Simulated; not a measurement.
# LaSi3Ir, a composed functional: a self-consistent calculation at fixed positions

Program: an electronic-structure code (development build), plane waves with its own PAW datasets. The cell is strained, with displaced atoms. It was generated, and needn't be a real material.

## Input

Lengths are in Å, energies in eV and positions fractional. Keys for the starting density, mixing and convergence are left out.

```yaml
crystal:
  lattice:
    - [-0.078992, 4.467921, 0.113609]
    - [4.352865, -0.078992, -0.156935]
    - [2.317239, 2.063939, -5.047177]
  atoms:
    - { symbol: La, position: [0.984657, 0.002593, 0.984352], spin: 0.0 }
    - { symbol: Si, position: [0.782138, 0.255258, 0.470911], spin: 0.0 }
    - { symbol: Si, position: [0.267969, 0.755478, 0.471276], spin: 0.0 }
    - { symbol: Ir, position: [0.657736, 0.659893, 0.688258], spin: 1.0 }
    - { symbol: Si, position: [0.419792, 0.422025, 0.174503], spin: 0.0 }
kpoints:
  mp_grid: { grid: [3, 3, 2], shift: [0, 0, 0] }
magnetization:
  spin_polarized: true
scf:
  occupations: { method: fermi_dirac }
hamiltonian:
  pseudopotentials: { kind: paw }
  xc: { preset: r2scan0, exx: 0.068 }
basis:
  ecutwfc: 500
```

## Result

The hybrid ran on the mesh above. Its free energy and density were then corrected to a 4×5×4 mesh, by adding the change that an r2SCAN run showed between the two meshes.

- Free energy: -20133.3632 eV per cell, -4026.6726 eV per atom (its zero depends on the PAW datasets)
- Valence electrons: 40
- k-points at the start of the run: 10
- Spin: collinear, with every site's spin moment under 0.01 μB

Electrons near each atom are the smooth valence density's integral over a sphere (radii in Å: La 1.40, Si 1.40, Ir 1.40). The spheres may overlap, only waves up to 11 Å⁻¹ are summed, and the values aren't ionic charges.

| Atom | Electrons |
|---|---|
| La 1 | 8.16 |
| Si 2 | 3.49 |
| Si 3 | 3.40 |
| Ir 4 | 16.25 |
| Si 5 | 3.42 |

Long-wave Fourier components of the smooth valence density, as its integral over the cell times exp(-iG·r), in electrons:

| h k l | d, Å | Re | Im |
|---|---|---|---|
| 0 0 1 | 5.011 | -1.81 | 10.4 |
| 1 0 0 | 4.153 | -2.54 | 10.3 |
| 0 1 1 | 4.091 | -3.00 | -8.71 |
| 1 0 1 | 4.003 | -3.12 | -8.13 |
| 0 1 0 | 3.886 | -2.56 | 9.47 |
| 1 -1 0 | 3.165 | 13.6 | 0.97 |
| 1 1 1 | 3.062 | 13.0 | 0.25 |
| 1 -1 -1 | 2.787 | 2.04 | -8.29 |
| 0 1 2 | 2.743 | 12.2 | -0.65 |
| 1 0 -1 | 2.740 | 12.2 | 0.94 |
| 1 1 2 | 2.631 | 1.48 | 8.53 |
| 1 0 2 | 2.613 | 11.3 | -0.28 |
| 1 1 0 | 2.595 | 0.91 | -7.17 |
| 1 -1 1 | 2.577 | 0.92 | 7.80 |

This state isn't known to be the ground state.
